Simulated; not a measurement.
# Mo2InO8Rb, r2SCAN: a self-consistent calculation at fixed positions

Program: an electronic-structure code (development build), plane waves with its own PAW datasets. The cell is a slab in vacuum. It was generated, and needn't be a real material.

## Input

Lengths are in Å, energies in eV and positions fractional. Keys for the starting density, mixing and convergence are left out.

```yaml
crystal:
  lattice:
    - [7.647895, 0.0, 0.0]
    - [-0.073473, -5.905281, 0.0]
    - [0.0, 0.0, 20.3704689]
  atoms:
    - { symbol: Mo, position: [0.255662, 0.194568, 0.57580639] }
    - { symbol: Mo, position: [0.770554, 0.236541, 0.41727071] }
    - { symbol: In, position: [0.999321, 0.718782, 0.4981893] }
    - { symbol: O, position: [0.488812, 0.194221, 0.58272929] }
    - { symbol: O, position: [0.512026, 0.287239, 0.42352067] }
    - { symbol: Rb, position: [0.507265, 0.699284, 0.50817993] }
    - { symbol: O, position: [0.196142, 0.958066, 0.53306052] }
    - { symbol: O, position: [0.164576, 0.709163, 0.41876113] }
    - { symbol: O, position: [0.177078, 0.453952, 0.5479418] }
    - { symbol: O, position: [0.830765, 0.686954, 0.56754866] }
    - { symbol: O, position: [0.850127, 0.494932, 0.46818189] }
    - { symbol: O, position: [0.853845, 0.935045, 0.46480535] }
kpoints:
  mp_grid: { grid: [3, 3, 1], shift: [0.5, 0.0, 0.0] }
magnetization:
  spin_polarized: false
scf:
  occupations: { method: methfessel_paxton, width: 0.0827 }
  lower_state_search: "off"
hamiltonian:
  pseudopotentials: { kind: paw }
  xc: r2scan
efield:
  axis: 3
  dipole_correction: true
basis:
  ecutwfc: 500
```

## Result

- Free energy: -23358.8506 eV per cell, -1946.5709 eV per atom (its zero depends on the PAW datasets)
- Energy extrapolated to zero smearing: -23358.8511 eV per cell
- Valence electrons: 98
- k-points at the start of the run: 5
- Spin: not polarised

Electrons near each atom are the smooth valence density's integral over a sphere (radii in Å: Mo 1.40, In 1.40, O 0.95, Rb 1.40). The spheres may overlap, only waves up to 11 Å⁻¹ are summed, and the values aren't ionic charges.

| Atom | Electrons |
|---|---|
| Mo 1 | 13.99 |
| Mo 2 | 12.37 |
| In 3 | 12.63 |
| O 4 | 5.61 |
| O 5 | 5.42 |
| Rb 6 | 7.47 |
| O 7 | 5.82 |
| O 8 | 5.40 |
| O 9 | 5.74 |
| O 10 | 5.50 |
| O 11 | 5.70 |
| O 12 | 5.65 |

Long-wave Fourier components of the smooth valence density, as its integral over the cell times exp(-iG·r), in electrons:

| h k l | d, Å | Re | Im |
|---|---|---|---|
| 0 0 1 | 20.370 | -90.1 | 0.01 |
| 0 0 2 | 10.185 | 69.0 | -0.46 |
| 1 0 0 | 7.647 | 10.6 | -0.88 |
| 1 0 1 | 7.159 | 0.56 | -1.48 |
| 1 0 -1 | 7.159 | -22.3 | 3.03 |
| 0 0 3 | 6.790 | -40.8 | 1.50 |
| 1 0 2 | 6.115 | -8.63 | 3.40 |
| 1 0 -2 | 6.115 | 31.7 | -4.27 |
| 0 1 0 | 5.905 | -3.03 | -2.62 |
| 0 1 1 | 5.672 | 3.45 | 1.94 |
| 0 1 -1 | 5.672 | 2.78 | -2.13 |
| 0 1 2 | 5.109 | -3.92 | 3.82 |
| 0 1 -2 | 5.109 | -2.72 | 10.6 |
| 0 0 4 | 5.093 | 13.2 | -2.84 |

This state isn't known to be the ground state.
